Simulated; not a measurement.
# Co2GaV, r2SCAN +U: a self-consistent calculation at fixed positions

Program: an electronic-structure code (development build), plane waves with its own PAW datasets. The cell is a known structure type with other elements put in, at an estimated volume. It was generated, and needn't be a real material.

## Input

Lengths are in Å, energies in eV and positions fractional. Keys for the starting density, mixing and convergence are left out.

```yaml
crystal:
  lattice:
    - [0.0, 2.937786, 2.937786]
    - [2.937786, 0.0, 2.937786]
    - [2.937786, 2.937786, 0.0]
  atoms:
    - { symbol: Co, position: [0.25, 0.25, 0.25] }
    - { symbol: Co, position: [0.75, 0.75, 0.75] }
    - { symbol: Ga, position: [0.0, 0.0, 0.0] }
    - { symbol: V, position: [0.5, 0.5, 0.5] }
kpoints:
  mp_grid: { grid: [5, 5, 5], shift: [0.0, 0.0, 0.0] }
magnetization:
  spin_polarized: false
scf:
  occupations: { method: fermi_dirac }
  lower_state_search: "off"
hamiltonian:
  pseudopotentials: { kind: paw }
  xc: r2scan
  hubbard:
    projectors: all-electron-ortho-atomic
    sites:
      - { species: Co, l: d, u: 1.85, j: 0.48 }
      - { species: V, l: d, u: 2.6, j: 0.9 }
basis:
  ecutwfc: 500
```

## Result

- Free energy: -16966.8601 eV per cell, -4241.7150 eV per atom (its zero depends on the PAW datasets)
- Energy extrapolated to zero smearing: -16966.7565 eV per cell
- Valence electrons: 60
- k-points at the start of the run: 10
- Spin: not polarised

Electrons near each atom are the smooth valence density's integral over a sphere (radii in Å: Co 1.39, Ga 1.40, V 1.40). The spheres may overlap, only waves up to 11 Å⁻¹ are summed, and the values aren't ionic charges.

| Atom | Electrons |
|---|---|
| Co 1 | 17.01 |
| Co 2 | 17.01 |
| Ga 3 | 12.54 |
| V 4 | 12.41 |

Eigenvalues of the Hubbard occupation matrices (for one spin):

- Co 1 3d: 0.75 0.75 0.83 0.83 0.83
- Co 2 3d: 0.75 0.75 0.83 0.83 0.83
- V 4 3d: 0.17 0.17 0.52 0.52 0.52

Long-wave Fourier components of the smooth valence density, as its integral over the cell times exp(-iG·r), in electrons:

| h k l | d, Å | Re | Im |
|---|---|---|---|
| 0 0 1 | 3.392 | 0.69 | 0.00 |
| 0 1 0 | 3.392 | 0.69 | 0.00 |
| 1 0 0 | 3.392 | 0.69 | 0.00 |
| 1 1 1 | 3.392 | 0.69 | 0.00 |
| 0 1 1 | 2.938 | -7.92 | 0.00 |
| 1 0 1 | 2.938 | -7.92 | 0.00 |
| 1 1 0 | 2.938 | -7.92 | 0.00 |
| 0 1 -1 | 2.077 | 32.8 | 0.00 |
| 1 0 -1 | 2.077 | 32.8 | 0.00 |
| 1 1 2 | 2.077 | 32.8 | 0.00 |
| 1 2 1 | 2.077 | 32.8 | 0.00 |
| 1 -1 0 | 2.077 | 32.8 | 0.00 |
| 2 1 1 | 2.077 | 32.8 | 0.00 |
| 0 1 2 | 1.772 | 1.46 | 0.00 |

This state isn't known to be the ground state.
